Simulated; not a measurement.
# RhV3, PBEsol with spin-orbit coupling: a self-consistent calculation at fixed positions

Program: an electronic-structure code (development build), plane waves with its own PAW datasets. The cell is a known structure type with other elements put in, at an estimated volume. It was generated, and needn't be a real material.

## Input

Lengths are in Å, energies in eV and positions fractional. Keys for the starting density, mixing and convergence are left out.

```yaml
crystal:
  lattice:
    - [3.843842, 0.0, 0.0]
    - [0.0, 3.843842, 0.0]
    - [0.0, 0.0, 3.843842]
  atoms:
    - { symbol: Rh, position: [0.0, 0.0, 0.0] }
    - { symbol: V, position: [0.0, 0.5, 0.5] }
    - { symbol: V, position: [0.5, 0.0, 0.5] }
    - { symbol: V, position: [0.5, 0.5, 0.0] }
kpoints:
  mp_grid: { grid: [5, 5, 5], shift: [0.0, 0.0, 0.0] }
magnetization:
  noncollinear: true
  spin_orbit: true
scf:
  occupations: { method: fermi_dirac, width: 0.0147 }
hamiltonian:
  pseudopotentials: { kind: paw_fr }
  xc: pbesol
basis:
  ecutwfc: 420
```

## Result

- Free energy: -14996.7914 eV per cell, -3749.1978 eV per atom (its zero depends on the PAW datasets)
- Energy extrapolated to zero smearing: -14996.7887 eV per cell
- Valence electrons: 56
- k-points at the start of the run: 10
- Spin: spinor wavefunctions, with every site's spin moment under 0.01 μB

Electrons near each atom are the smooth valence density's integral over a sphere (radii in Å: Rh 1.40, V 1.40). The spheres may overlap, only waves up to 11 Å⁻¹ are summed, and the values aren't ionic charges.

| Atom | Electrons |
|---|---|
| Rh 1 | 16.45 |
| V 2 | 12.34 |
| V 3 | 12.34 |
| V 4 | 12.34 |

Long-wave Fourier components of the smooth valence density, as the integral over the cell of the density times exp(-iG·r), in electrons:

| h k l | d, Å | Re | Im |
|---|---|---|---|
| 0 0 1 | 3.844 | 2.94 | 0.00 |
| 0 1 0 | 3.844 | 2.94 | 0.00 |
| 1 0 0 | 3.844 | 2.94 | 0.00 |
| 0 1 1 | 2.718 | 2.07 | 0.00 |
| 0 1 -1 | 2.718 | 2.07 | 0.00 |
| 1 0 1 | 2.718 | 2.07 | 0.00 |
| 1 0 -1 | 2.718 | 2.07 | 0.00 |
| 1 1 0 | 2.718 | 2.07 | 0.00 |
| 1 -1 0 | 2.718 | 2.07 | 0.00 |
| 1 1 1 | 2.219 | 26.7 | 0.00 |
| 1 1 -1 | 2.219 | 26.7 | 0.00 |
| 1 -1 1 | 2.219 | 26.7 | 0.00 |
| 1 -1 -1 | 2.219 | 26.7 | 0.00 |
| 0 0 2 | 1.922 | 22.3 | 0.00 |

This state isn't known to be the ground state.
